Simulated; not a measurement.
# Ti2Sb2Ni2, RPBE +U: a self-consistent calculation at fixed positions

Program: an electronic-structure code (development build), plane waves with its own PAW datasets. The cell is a known structure type with other elements put in, at an estimated volume. It was generated, and needn't be a real material.

## Input

Lengths are in Å, energies in eV and positions fractional. Keys for the starting density, mixing and convergence are left out.

```yaml
crystal:
  lattice:
    - [2.87947237, 2.87947237, 5.75894474]
    - [5.75894474, 2.87947237, 2.87947237]
    - [2.87947237, 5.75894474, 2.87947237]
  atoms:
    - { symbol: Ti, position: [0.25, 0.25, 0.25], spin: 1, spin_axis: [0.40825, 0.8165, 0.40825] }
    - { symbol: Ti, position: [0.75, 0.75, 0.75], spin: -1, spin_axis: [0.40825, 0.8165, 0.40825] }
    - { symbol: Sb, position: [0.0, 0.0, 0.0] }
    - { symbol: Sb, position: [0.5, 0.5, 0.5] }
    - { symbol: Ni, position: [0.125, 0.125, 0.125], spin: 2, spin_axis: [0.40825, 0.8165, 0.40825] }
    - { symbol: Ni, position: [0.625, 0.625, 0.625], spin: -2, spin_axis: [0.40825, 0.8165, 0.40825] }
kpoints:
  mp_grid: { grid: [5, 5, 5], shift: [0.5, 0.5, 0.5] }
magnetization:
  noncollinear: true
  spin_orbit: false
scf:
  occupations: { method: fermi_dirac }
hamiltonian:
  pseudopotentials: { kind: paw }
  xc: rpbe
  hubbard:
    projectors: all-electron-ortho-atomic
    sites:
      - { species: Ni, l: d, u_eff: 1.62 }
      - { species: Ti, l: d, u_eff: 2.52 }
basis:
  ecutwfc: 420
```

## Result

- Free energy: -29679.5731 eV per cell, -4946.5955 eV per atom (its zero depends on the PAW datasets)
- Energy extrapolated to zero smearing: -29679.5092 eV per cell
- Valence electrons: 90
- k-points at the start of the run: 39
- Spin: spinor wavefunctions
- Total spin moment of the cell: about (0.0, 0.0, 0.0) μB

Electrons near each atom are the smooth valence density's integral over a sphere (radii in Å: Ti 1.40, Sb 1.40, Ni 1.38). The spheres may overlap, only waves up to 11 Å⁻¹ are summed, and the values aren't ionic charges. The spin moments are the program's own, under a smooth weight round each atom that overlaps its neighbours', so an atom can show some of a neighbour's spin and they needn't add up to the total.

| Atom | Electrons | Spin moment (x, y, z), μB |
|---|---|---|
| Ti 1 | 11.03 | 0.35, 0.70, 0.35 |
| Ti 2 | 11.03 | -0.35, -0.70, -0.35 |
| Sb 3 | 13.52 | -0.01, -0.01, -0.01 |
| Sb 4 | 13.52 | 0.01, 0.01, 0.01 |
| Ni 5 | 18.37 | 0.03, 0.06, 0.03 |
| Ni 6 | 18.37 | -0.03, -0.06, -0.03 |

Eigenvalues of the Hubbard occupation matrices (spin and orbital together):

- Ti 1 3d: 0.16 0.16 0.20 0.20 0.20 0.22 0.22 0.36 0.65 0.65
- Ti 2 3d: 0.16 0.16 0.20 0.20 0.20 0.22 0.22 0.36 0.65 0.65
- Ni 5 3d: 0.84 0.84 0.88 0.89 0.90 0.90 0.93 0.93 0.93 0.93
- Ni 6 3d: 0.84 0.84 0.88 0.89 0.90 0.90 0.93 0.93 0.93 0.93

Long-wave Fourier components of the smooth valence density, as its integral over the cell times exp(-iG·r), in electrons:

| h k l | d, Å | Re | Im |
|---|---|---|---|
| 0 1 1 | 3.325 | 3.55 | -28.7 |
| 1 0 1 | 3.325 | 3.55 | -28.7 |
| 1 1 0 | 3.325 | 3.55 | -28.7 |
| 2 2 2 | 3.325 | 3.52 | 28.6 |
| 1 1 2 | 2.880 | 4.42 | 0.02 |
| 1 2 1 | 2.880 | 4.42 | 0.02 |
| 2 1 1 | 2.880 | 4.42 | 0.02 |
| 0 1 -1 | 2.036 | 43.0 | 0.00 |
| 1 0 -1 | 2.036 | 43.0 | 0.00 |
| 1 -1 0 | 2.036 | 43.0 | 0.00 |
| 2 3 3 | 2.036 | 43.1 | -0.01 |
| 3 2 3 | 2.036 | 43.1 | -0.01 |
| 3 3 2 | 2.036 | 43.1 | -0.01 |
| 0 0 2 | 1.736 | 1.86 | -18.2 |

This state isn't known to be the ground state.
